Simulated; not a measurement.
# Ba2CuBrO2, a composed functional: a self-consistent calculation at fixed positions

Program: an electronic-structure code (development build), plane waves with its own PAW datasets. The cell is strained, with displaced atoms. It was generated, and needn't be a real material.

## Input

Lengths are in Å, energies in eV and positions fractional. Keys for the starting density, mixing and convergence are left out.

```yaml
crystal:
  lattice:
    - [4.195016, 0.055096, -0.005846]
    - [-2.049794, 3.678882, 0.012038]
    - [-2.094993, 1.232037, 9.77073]
  atoms:
    - { symbol: Ba, position: [0.750745, 0.257159, 0.246447] }
    - { symbol: Ba, position: [0.254986, 0.765745, 0.757234] }
    - { symbol: Cu, position: [0.50311, 0.49572, 0.501907] }
    - { symbol: Br, position: [0.999557, 0.001962, 0.997407] }
    - { symbol: O, position: [0.424682, 0.550073, 0.311566] }
    - { symbol: O, position: [0.560248, 0.446885, 0.679934] }
kpoints:
  mp_grid: { grid: [5, 5, 2], shift: [0.0, 0.0, 0.0] }
magnetization:
  spin_polarized: false
scf:
  occupations: { method: fermi_dirac }
  lower_state_search: "off"
hamiltonian:
  pseudopotentials: { kind: paw }
  xc: { exchange: { rpbe: 0.18, b88: 0.82 }, correlation: pbe }
basis:
  ecutwfc: 420
```

## Result

- Free energy: -22513.5422 eV per cell, -3752.2570 eV per atom (its zero depends on the PAW datasets)
- Energy extrapolated to zero smearing: -22513.5422 eV per cell
- Valence electrons: 58
- k-points at the start of the run: 26
- Spin: not polarised

Electrons near each atom are the smooth valence density's integral over a sphere (radii in Å: Ba 1.40, Cu 1.40, Br 1.40, O 0.95). The spheres may overlap, only waves up to 11 Å⁻¹ are summed, and the values aren't ionic charges.

| Atom | Electrons |
|---|---|
| Ba 1 | 7.43 |
| Ba 2 | 7.41 |
| Cu 3 | 19.25 |
| Br 4 | 6.15 |
| O 5 | 5.66 |
| O 6 | 5.71 |

Long-wave Fourier components of the smooth valence density, as its integral over the cell times exp(-iG·r), in electrons:

| h k l | d, Å | Re | Im |
|---|---|---|---|
| 0 0 1 | 9.765 | -16.1 | 0.18 |
| 0 0 2 | 4.882 | 1.84 | -0.34 |
| 0 1 0 | 3.674 | -21.2 | -0.59 |
| 1 0 0 | 3.662 | -21.2 | -0.12 |
| 0 1 1 | 3.596 | 17.1 | 1.27 |
| 1 -1 -1 | 3.585 | -21.5 | 0.40 |
| 1 0 -1 | 3.579 | 17.8 | 0.03 |
| 1 -1 0 | 3.501 | 17.6 | -0.86 |
| 0 1 -1 | 3.300 | 27.5 | -0.02 |
| 1 0 1 | 3.296 | 26.5 | -0.65 |
| 0 0 3 | 3.255 | -3.46 | 1.49 |
| 1 -1 -2 | 3.244 | 26.3 | 0.20 |
| 0 1 2 | 3.139 | -8.51 | 0.34 |
| 1 0 -2 | 3.123 | -9.09 | -0.18 |

This state isn't known to be the ground state.
